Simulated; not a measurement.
# Sr2Pb2, r2SCAN: a self-consistent calculation at fixed positions

Program: an electronic-structure code (development build), plane waves with its own PAW datasets. The cell is disordered. It was generated, and needn't be a real material.

## Input

Lengths are in Å, energies in eV and positions fractional. Keys for the starting density, mixing and convergence are left out.

```yaml
crystal:
  lattice:
    - [6.23745, -1.555388, 0.095511]
    - [-0.223957, 5.640193, -0.165469]
    - [0.022609, 0.080926, 3.87926]
  atoms:
    - { symbol: Sr, position: [0.613373, 0.086872, 0.694766] }
    - { symbol: Sr, position: [0.031107, 0.696378, 0.738441] }
    - { symbol: Pb, position: [0.059461, 0.168102, 0.243669] }
    - { symbol: Pb, position: [0.437789, 0.608665, 0.193193] }
kpoints:
  mp_grid: { grid: [3, 4, 5], shift: [0.0, 0.5, 0.5] }
magnetization:
  spin_polarized: false
scf:
  occupations: { method: fermi_dirac }
  lower_state_search: "off"
hamiltonian:
  pseudopotentials: { kind: paw }
  xc: r2scan
basis:
  ecutwfc: 500
```

## Result

- Free energy: -30953.9214 eV per cell, -7738.4803 eV per atom (its zero depends on the PAW datasets)
- Energy extrapolated to zero smearing: -30953.9044 eV per cell
- Valence electrons: 48
- k-points at the start of the run: 30
- Spin: not polarised

Electrons near each atom are the smooth valence density's integral over a sphere (radii in Å: Sr 1.40, Pb 1.40). The spheres may overlap, only waves up to 11 Å⁻¹ are summed, and the values aren't ionic charges.

| Atom | Electrons |
|---|---|
| Sr 1 | 8.04 |
| Sr 2 | 8.06 |
| Pb 3 | 12.17 |
| Pb 4 | 12.13 |

Long-wave Fourier components of the smooth valence density, as its integral over the cell times exp(-iG·r), in electrons:

| h k l | d, Å | Re | Im |
|---|---|---|---|
| 1 0 0 | 6.170 | 1.86 | -5.27 |
| 0 1 0 | 5.420 | 0.67 | 0.46 |
| 1 -1 0 | 4.793 | 3.13 | 11.4 |
| 0 0 1 | 3.880 | 1.24 | -6.89 |
| 1 1 0 | 3.602 | 7.47 | -0.82 |
| 1 0 1 | 3.305 | -9.47 | -1.46 |
| 1 0 -1 | 3.264 | 6.57 | -3.06 |
| 0 1 -1 | 3.162 | 1.11 | -2.12 |
| 0 1 1 | 3.148 | -7.65 | 6.11 |
| 2 0 0 | 3.085 | 16.3 | -6.32 |
| 2 -1 0 | 3.078 | 6.33 | -12.4 |
| 1 -1 1 | 3.037 | 17.4 | -13.4 |
| 1 -1 -1 | 2.994 | -10.8 | 18.1 |
| 1 -2 0 | 2.786 | -6.41 | 1.68 |

This state isn't known to be the ground state.
